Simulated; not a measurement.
# FeO3Bi, r2SCAN +U with spin-orbit coupling: a self-consistent calculation at fixed positions

Program: an electronic-structure code (development build), plane waves with its own PAW datasets. The cell matches entry 1531017 of the Crystallography Open Database, at 1.029 times its volume per atom.

## Input

Lengths are in Å, energies in eV and positions fractional. Keys for the starting density, mixing and convergence are left out.

```yaml
crystal:
  lattice:
    - [3.989777, 0.0, 0.0]
    - [0.027854, 3.989676, 0.0]
    - [0.027854, 0.027662, 3.989585]
  atoms:
    - { symbol: Fe, position: [0.5, 0.5, 0.5], spin: 4, spin_axis: [0.00698, 0.00693, 0.99995] }
    - { symbol: O, position: [0.0, 0.5, 0.5] }
    - { symbol: O, position: [0.5, 0.0, 0.5] }
    - { symbol: O, position: [0.5, 0.5, 0.0] }
    - { symbol: Bi, position: [0.0, 0.0, 0.0] }
kpoints:
  mp_grid: { grid: [5, 5, 5], shift: [0.0, 0.0, 0.0] }
magnetization:
  noncollinear: true
  spin_orbit: true
scf:
  occupations: { method: cold, width: 0.249 }
hamiltonian:
  pseudopotentials: { kind: paw_fr }
  xc: r2scan
  hubbard:
    projectors: all-electron-ortho-atomic
    sites: [{ species: Fe, l: d, u_eff: 3.25 }]
basis:
  ecutwfc: 500
```

## Result

- Free energy: -18564.1426 eV per cell, -3712.8285 eV per atom (its zero depends on the PAW datasets)
- Energy extrapolated to zero smearing: -18564.1418 eV per cell
- Valence electrons: 49
- k-points at the start of the run: 63
- Spin: spinor wavefunctions
- Total spin moment of the cell: about (0.0, 0.0, 5.0) μB

Electrons near each atom are the smooth valence density's integral over a sphere (radii in Å: Fe 1.40, O 0.95, Bi 1.40). The spheres may overlap, only waves up to 11 Å⁻¹ are summed, and the values aren't ionic charges. The spin moments are the program's own, under a smooth weight round each atom that overlaps its neighbours', so an atom can show some of a neighbour's spin and they needn't add up to the total.

| Atom | Electrons | Spin moment (x, y, z), μB |
|---|---|---|
| Fe 1 | 15.88 | 0.03, 0.03, 4.18 |
| O 2 | 5.67 | 0.00, 0.00, 0.49 |
| O 3 | 5.67 | 0.00, 0.00, 0.49 |
| O 4 | 5.67 | 0.00, 0.00, 0.49 |
| Bi 5 | 12.34 | 0.00, 0.00, 0.00 |

Eigenvalues of the Hubbard occupation matrices (spin and orbital together):

- Fe 1 3d: 0.09 0.09 0.09 0.23 0.23 0.99 0.99 1.00 1.00 1.00

Long-wave Fourier components of the smooth valence density, as the integral over the cell of the density times exp(-iG·r), in electrons:

| h k l | d, Å | Re | Im |
|---|---|---|---|
| 0 0 1 | 3.990 | -7.97 | 0.00 |
| 1 0 0 | 3.990 | -7.97 | 0.00 |
| 0 1 0 | 3.990 | -7.97 | 0.00 |
| 1 0 1 | 2.831 | 13.7 | 0.00 |
| 0 1 1 | 2.831 | 13.7 | 0.00 |
| 1 1 0 | 2.831 | 13.7 | 0.00 |
| 1 0 -1 | 2.811 | 13.6 | 0.00 |
| 1 -1 0 | 2.811 | 13.6 | 0.00 |
| 0 1 -1 | 2.811 | 13.6 | 0.00 |
| 1 1 1 | 2.320 | 7.20 | 0.00 |
| 1 -1 -1 | 2.298 | 7.07 | 0.00 |
| 1 1 -1 | 2.298 | 7.07 | 0.00 |
| 1 -1 1 | 2.298 | 7.07 | 0.00 |
| 0 0 2 | 1.995 | 21.8 | 0.00 |

This state isn't known to be the ground state.
